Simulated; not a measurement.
# Ni4As4Se4, a composed functional +U: a self-consistent calculation at fixed positions

Program: an electronic-structure code (development build), plane waves with its own PAW datasets. The cell is strained, with displaced atoms. It was generated, and needn't be a real material.

## Input

Lengths are in Å, energies in eV and positions fractional. Keys for the starting density, mixing and convergence are left out.

```yaml
crystal:
  lattice:
    - [5.976551, -0.058663, 0.010463]
    - [-0.058663, 5.980287, 0.063575]
    - [0.010463, 0.063575, 5.971738]
  atoms:
    - { symbol: Ni, position: [0.958244, 0.991403, 0.017423] }
    - { symbol: Ni, position: [0.50255, 0.983628, 0.473323] }
    - { symbol: Ni, position: [0.530466, 0.527355, 0.01447] }
    - { symbol: Ni, position: [0.978427, 0.523804, 0.510748] }
    - { symbol: As, position: [0.606605, 0.602852, 0.610954] }
    - { symbol: As, position: [0.861693, 0.341495, 0.191038] }
    - { symbol: As, position: [0.092092, 0.912307, 0.366253] }
    - { symbol: As, position: [0.274981, 0.147969, 0.875647] }
    - { symbol: Se, position: [0.386752, 0.393058, 0.399443] }
    - { symbol: Se, position: [0.051975, 0.681635, 0.839085] }
    - { symbol: Se, position: [0.857991, 0.110231, 0.652304] }
    - { symbol: Se, position: [0.637713, 0.936674, 0.152745] }
kpoints:
  mp_grid: { grid: [3, 3, 3], shift: [0.0, 0.0, 0.0] }
magnetization:
  spin_polarized: false
scf:
  occupations: { method: tetrahedron }
  lower_state_search: "off"
hamiltonian:
  pseudopotentials: { kind: paw }
  xc: { exchange: b88, correlation: pbe }
  hubbard:
    projectors: all-electron-ortho-atomic
    sites: [{ species: Ni, l: d, u: 2.69, j: 0.85 }]
basis:
  ecutwfc: 420
```

## Result

- Free energy: -64775.1921 eV per cell, -5397.9327 eV per atom (its zero depends on the PAW datasets)
- Valence electrons: 196
- k-points at the start of the run: 14
- Spin: not polarised

Electrons near each atom are the smooth valence density's integral over a sphere (radii in Å: Ni 1.38, As 1.40, Se 1.40). The spheres may overlap, only waves up to 11 Å⁻¹ are summed, and the values aren't ionic charges.

| Atom | Electrons |
|---|---|
| Ni 1 | 18.67 |
| Ni 2 | 17.92 |
| Ni 3 | 17.40 |
| Ni 4 | 17.93 |
| As 5 | 14.23 |
| As 6 | 13.97 |
| As 7 | 14.02 |
| As 8 | 13.83 |
| Se 9 | 15.18 |
| Se 10 | 15.12 |
| Se 11 | 15.07 |
| Se 12 | 15.46 |

Eigenvalues of the Hubbard occupation matrices (for one spin):

- Ni 1 3d: 0.77 0.81 0.94 0.94 0.96
- Ni 2 3d: 0.78 0.81 0.95 0.95 0.96
- Ni 3 3d: 0.76 0.81 0.96 0.96 0.96
- Ni 4 3d: 0.77 0.80 0.94 0.95 0.96

Long-wave Fourier components of the smooth valence density, as its integral over the cell times exp(-iG·r), in electrons:

| h k l | d, Å | Re | Im |
|---|---|---|---|
| 0 1 0 | 5.978 | 8.72 | 1.66 |
| 1 0 0 | 5.976 | 9.14 | 16.1 |
| 0 0 1 | 5.971 | -8.62 | -5.69 |
| 0 1 1 | 4.270 | 3.91 | -7.03 |
| 1 -1 0 | 4.269 | 13.9 | -1.51 |
| 1 0 1 | 4.232 | 12.8 | 13.6 |
| 1 0 -1 | 4.216 | 0.39 | -8.30 |
| 1 1 0 | 4.185 | 8.19 | 3.13 |
| 0 1 -1 | 4.180 | 15.8 | 6.50 |
| 1 -1 -1 | 3.493 | 23.4 | -4.99 |
| 1 1 1 | 3.456 | 25.3 | -1.67 |
| 1 -1 1 | 3.452 | 38.4 | 7.98 |
| 1 1 -1 | 3.399 | 26.1 | 1.47 |
| 0 2 0 | 2.989 | 57.9 | -6.04 |

This state isn't known to be the ground state.
